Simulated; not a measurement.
# La2Se4V2O2, r2SCAN: a self-consistent calculation at fixed positions

Program: an electronic-structure code (development build), plane waves with its own PAW datasets. The cell matches entry 7042686 of the Crystallography Open Database, at 0.973 times its volume per atom.

## Input

Lengths are in Å, energies in eV and positions fractional. Keys for the starting density, mixing and convergence are left out.

```yaml
crystal:
  lattice:
    - [5.80279843, 1.92521571, 0.0]
    - [5.80279843, -1.92521571, 0.0]
    - [0.02797377, 0.0, -8.35967833]
  atoms:
    - { symbol: La, position: [0.23032, 0.23032, 0.80207] }
    - { symbol: La, position: [0.76968, 0.76968, 0.19793] }
    - { symbol: Se, position: [0.95307, 0.95307, 0.80056] }
    - { symbol: Se, position: [0.04693, 0.04693, 0.19944] }
    - { symbol: Se, position: [0.64068, 0.64068, 0.53517] }
    - { symbol: Se, position: [0.35932, 0.35932, 0.46483] }
    - { symbol: V, position: [0.5, 0.5, 0.0] }
    - { symbol: V, position: [0.0, 0.0, 0.5] }
    - { symbol: O, position: [0.6629, 0.6629, 0.9418] }
    - { symbol: O, position: [0.3371, 0.3371, 0.0582] }
kpoints:
  mp_grid: { grid: [5, 5, 2], shift: [0.5, 0.5, 0.5] }
magnetization:
  spin_polarized: false
scf:
  occupations: { method: fermi_dirac }
  lower_state_search: "off"
hamiltonian:
  pseudopotentials: { kind: paw }
  xc: r2scan
total_charge: -2
basis:
  ecutwfc: 500
```

## Result

- Free energy: -41402.1085 eV per cell, -4140.2109 eV per atom (its zero depends on the PAW datasets)
- Energy extrapolated to zero smearing: -41401.8897 eV per cell
- Valence electrons: 126
- k-points at the start of the run: 15
- Spin: not polarised

Electrons near each atom are the smooth valence density's integral over a sphere (radii in Å: La 1.40, Se 1.40, V 1.40, O 0.95). The spheres may overlap, only waves up to 11 Å⁻¹ are summed, and the values aren't ionic charges.

| Atom | Electrons |
|---|---|
| La 1 | 8.37 |
| La 2 | 8.37 |
| Se 3 | 15.35 |
| Se 4 | 15.35 |
| Se 5 | 15.35 |
| Se 6 | 15.35 |
| V 7 | 12.65 |
| V 8 | 12.35 |
| O 9 | 5.80 |
| O 10 | 5.80 |

Long-wave Fourier components of the smooth valence density, as its integral over the cell times exp(-iG·r), in electrons:

| h k l | d, Å | Re | Im |
|---|---|---|---|
| 0 0 1 | 8.360 | -3.28 | 0.00 |
| 1 1 0 | 5.803 | 20.1 | 0.00 |
| 1 1 1 | 4.774 | 1.44 | 0.00 |
| 1 1 -1 | 4.759 | 5.06 | 0.00 |
| 0 0 2 | 4.180 | 20.7 | 0.00 |
| 1 0 0 | 3.655 | 4.02 | 0.00 |
| 0 1 0 | 3.655 | 4.02 | 0.00 |
| 1 1 2 | 3.397 | -8.31 | 0.00 |
| 1 1 -2 | 3.386 | 12.9 | 0.00 |
| 1 0 1 | 3.350 | -5.24 | 0.00 |
| 0 1 1 | 3.350 | -5.24 | 0.00 |
| 1 0 -1 | 3.347 | 3.65 | 0.00 |
| 0 1 -1 | 3.347 | 3.65 | 0.00 |
| 2 2 0 | 2.901 | 6.37 | 0.00 |

This state isn't known to be the ground state.
